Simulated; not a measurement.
# BiP, BLYP: a self-consistent calculation at fixed positions

Program: an electronic-structure code (development build), plane waves with its own PAW datasets. The cell is a known structure type with other elements put in, at an estimated volume. It was generated, and needn't be a real material.

## Input

Lengths are in Å, energies in eV and positions fractional. Keys for the starting density, mixing and convergence are left out.

```yaml
crystal:
  lattice:
    - [0.0, 2.953752, 2.953752]
    - [2.953752, 0.0, 2.953752]
    - [2.953752, 2.953752, 0.0]
  atoms:
    - { symbol: Bi, position: [0.0, 0.0, 0.0] }
    - { symbol: P, position: [0.5, 0.5, 0.5] }
kpoints:
  mp_grid: { grid: [5, 5, 5], shift: [0.0, 0.0, 0.0] }
magnetization:
  spin_polarized: false
scf:
  occupations: { method: tetrahedron }
  lower_state_search: "off"
hamiltonian:
  pseudopotentials: { kind: paw }
  xc: blyp
basis:
  ecutwfc: 420
```

## Result

- Free energy: -13184.6648 eV per cell, -6592.3324 eV per atom (its zero depends on the PAW datasets)
- Valence electrons: 20
- k-points at the start of the run: 10
- Spin: not polarised

Electrons near each atom are the smooth valence density's integral over a sphere (radii in Å: Bi 1.40, P 1.39). The spheres may overlap, only waves up to 11 Å⁻¹ are summed, and the values aren't ionic charges.

| Atom | Electrons |
|---|---|
| Bi 1 | 12.70 |
| P 2 | 4.34 |

Long-wave Fourier components of the smooth valence density, as its integral over the cell times exp(-iG·r), in electrons:

| h k l | d, Å | Re | Im |
|---|---|---|---|
| 0 0 1 | 3.411 | 6.58 | 0.00 |
| 0 1 0 | 3.411 | 6.58 | 0.00 |
| 1 0 0 | 3.411 | 6.58 | 0.00 |
| 1 1 1 | 3.411 | 6.58 | 0.00 |
| 0 1 1 | 2.954 | 9.47 | 0.00 |
| 1 0 1 | 2.954 | 9.47 | 0.00 |
| 1 1 0 | 2.954 | 9.47 | 0.00 |
| 0 1 -1 | 2.089 | 5.18 | 0.00 |
| 1 0 -1 | 2.089 | 5.18 | 0.00 |
| 1 -1 0 | 2.089 | 5.18 | 0.00 |
| 1 1 2 | 2.089 | 5.18 | 0.00 |
| 1 2 1 | 2.089 | 5.18 | 0.00 |
| 2 1 1 | 2.089 | 5.18 | 0.00 |
| 1 -1 1 | 1.781 | 3.44 | 0.00 |

This state isn't known to be the ground state.
